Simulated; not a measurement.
# NiO2H2, a composed functional: a self-consistent calculation at fixed positions

Program: an electronic-structure code (development build), plane waves with its own PAW datasets. The cell is strained, with displaced atoms. It was generated, and needn't be a real material.

## Input

Lengths are in Å, energies in eV and positions fractional. Keys for the starting density, mixing and convergence are left out.

```yaml
crystal:
  lattice:
    - [3.131927, -0.014125, 0.002355]
    - [-1.578196, 2.749304, 0.014565]
    - [0.003468, 0.026776, 4.596946]
  atoms:
    - { symbol: Ni, position: [0.004284, 0.020304, 0.003575], spin: 2.0 }
    - { symbol: O, position: [0.352891, 0.687877, 0.209755] }
    - { symbol: O, position: [0.664978, 0.337896, 0.790873] }
    - { symbol: H, position: [0.302297, 0.636712, 0.463591] }
    - { symbol: H, position: [0.656705, 0.324899, 0.543103] }
kpoints:
  mp_grid: { grid: [4, 4, 2], shift: [0, 0, 0] }
magnetization:
  spin_polarized: true
scf:
  occupations: { method: fermi_dirac, width: 0.0193 }
hamiltonian:
  pseudopotentials: { kind: paw }
  xc: { preset: r2scan0, exx: 0.238 }
basis:
  ecutwfc: 500
```

## Result

The hybrid ran on the mesh above. Its free energy and density were then corrected to a 7×7×4 mesh, by adding the change that an r2SCAN run showed between the two meshes.

- Free energy: -7011.1206 eV per cell, -1402.2241 eV per atom (its zero depends on the PAW datasets)
- Valence electrons: 32
- k-points at the start of the run: 20
- Spin: collinear
- Total spin moment of the cell: about 2.0 μB

Electrons near each atom are the smooth valence density's integral over a sphere (radii in Å: Ni 1.38, O 0.95, H 0.66). The spheres may overlap, only waves up to 11 Å⁻¹ are summed, and the values aren't ionic charges. The spin moments are the program's own, from other spheres that don't overlap.

| Atom | Electrons | Spin moment, μB |
|---|---|---|
| Ni 1 | 17.68 | 1.74 |
| O 2 | 5.77 | 0.07 |
| O 3 | 5.79 | 0.07 |
| H 4 | 0.66 | 0.00 |
| H 5 | 0.71 | 0.00 |

Long-wave Fourier components of the smooth valence density, as its integral over the cell times exp(-iG·r), in electrons:

| h k l | d, Å | Re | Im |
|---|---|---|---|
| 0 0 1 | 4.597 | 16.9 | -0.32 |
| 0 1 0 | 2.742 | 8.47 | -1.39 |
| 1 -1 0 | 2.730 | 8.25 | 1.18 |
| 1 0 0 | 2.709 | 7.77 | -0.13 |
| 0 1 1 | 2.367 | 17.8 | -2.19 |
| 1 -1 -1 | 2.352 | 4.78 | 1.28 |
| 0 1 -1 | 2.343 | 4.79 | -0.65 |
| 1 -1 1 | 2.343 | 17.6 | 1.04 |
| 1 0 1 | 2.341 | 5.00 | -0.18 |
| 1 0 -1 | 2.327 | 17.1 | -0.25 |
| 0 0 2 | 2.298 | 5.83 | -0.52 |
| 0 1 2 | 1.772 | 13.0 | -2.01 |
| 1 -1 -2 | 1.762 | 9.37 | 1.37 |
| 1 0 2 | 1.759 | 9.86 | -0.70 |

This state isn't known to be the ground state.
